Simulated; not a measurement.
# Ba2Co2S4, LDA with spin-orbit coupling: a self-consistent calculation at fixed positions

Program: an electronic-structure code (development build), plane waves with its own PAW datasets. The cell is strained, with displaced atoms. It was generated, and needn't be a real material.

## Input

Lengths are in Å, energies in eV and positions fractional. Keys for the starting density, mixing and convergence are left out.

```yaml
crystal:
  lattice:
    - [4.769413, -0.10705, -0.000365]
    - [-0.209208, 9.051585, -0.048737]
    - [-0.036138, -0.024119, 4.754842]
  atoms:
    - { symbol: Ba, position: [0.76069, 0.204156, 0.741667] }
    - { symbol: Ba, position: [0.262008, 0.799591, 0.257036] }
    - { symbol: Co, position: [0.746871, 0.600059, 0.752613] }
    - { symbol: Co, position: [0.243091, 0.404922, 0.242095] }
    - { symbol: S, position: [0.743546, 0.84742, 0.765724] }
    - { symbol: S, position: [0.250111, 0.15022, 0.256537] }
    - { symbol: S, position: [0.748451, 0.50578, 0.254746] }
    - { symbol: S, position: [0.252938, 0.500776, 0.737311] }
kpoints:
  mp_grid: { grid: [4, 2, 4], shift: [0.0, 0.0, 0.0] }
magnetization:
  noncollinear: true
  spin_orbit: true
scf:
  occupations: { method: fermi_dirac }
hamiltonian:
  pseudopotentials: { kind: paw_fr }
  xc: lda
basis:
  ecutwfc: 420
```

## Result

- Free energy: -25179.9737 eV per cell, -3147.4967 eV per atom (its zero depends on the PAW datasets)
- Energy extrapolated to zero smearing: -25179.8306 eV per cell
- Valence electrons: 78
- k-points at the start of the run: 20
- Spin: spinor wavefunctions, with every site's spin moment under 0.01 μB

Electrons near each atom are the smooth valence density's integral over a sphere (radii in Å: Ba 1.40, Co 1.39, S 1.32). The spheres may overlap, only waves up to 11 Å⁻¹ are summed, and the values aren't ionic charges.

| Atom | Electrons |
|---|---|
| Ba 1 | 7.30 |
| Ba 2 | 7.31 |
| Co 3 | 16.48 |
| Co 4 | 16.41 |
| S 5 | 5.26 |
| S 6 | 5.24 |
| S 7 | 5.18 |
| S 8 | 5.18 |

Long-wave Fourier components of the smooth valence density, as its integral over the cell times exp(-iG·r), in electrons:

| h k l | d, Å | Re | Im |
|---|---|---|---|
| 0 1 0 | 9.044 | -26.2 | 0.63 |
| 0 0 1 | 4.755 | 0.17 | -0.03 |
| 0 2 0 | 4.522 | 5.79 | -0.47 |
| 1 -1 0 | 4.298 | 12.6 | 1.50 |
| 0 1 -1 | 4.227 | 12.2 | 0.17 |
| 0 1 1 | 4.190 | -13.0 | 0.31 |
| 1 1 0 | 4.139 | -13.2 | -1.31 |
| 1 0 -1 | 3.380 | 34.9 | 0.54 |
| 1 -2 0 | 3.358 | -23.6 | -1.32 |
| 1 0 1 | 3.352 | -34.7 | -0.29 |
| 0 2 -1 | 3.294 | -22.9 | 1.79 |
| 0 2 1 | 3.260 | 23.3 | -0.13 |
| 1 2 0 | 3.208 | 23.4 | -0.61 |
| 1 -1 -1 | 3.192 | -8.98 | -0.56 |

A later search on this cell and these settings reached a lower state, so the state above isn't the ground state.
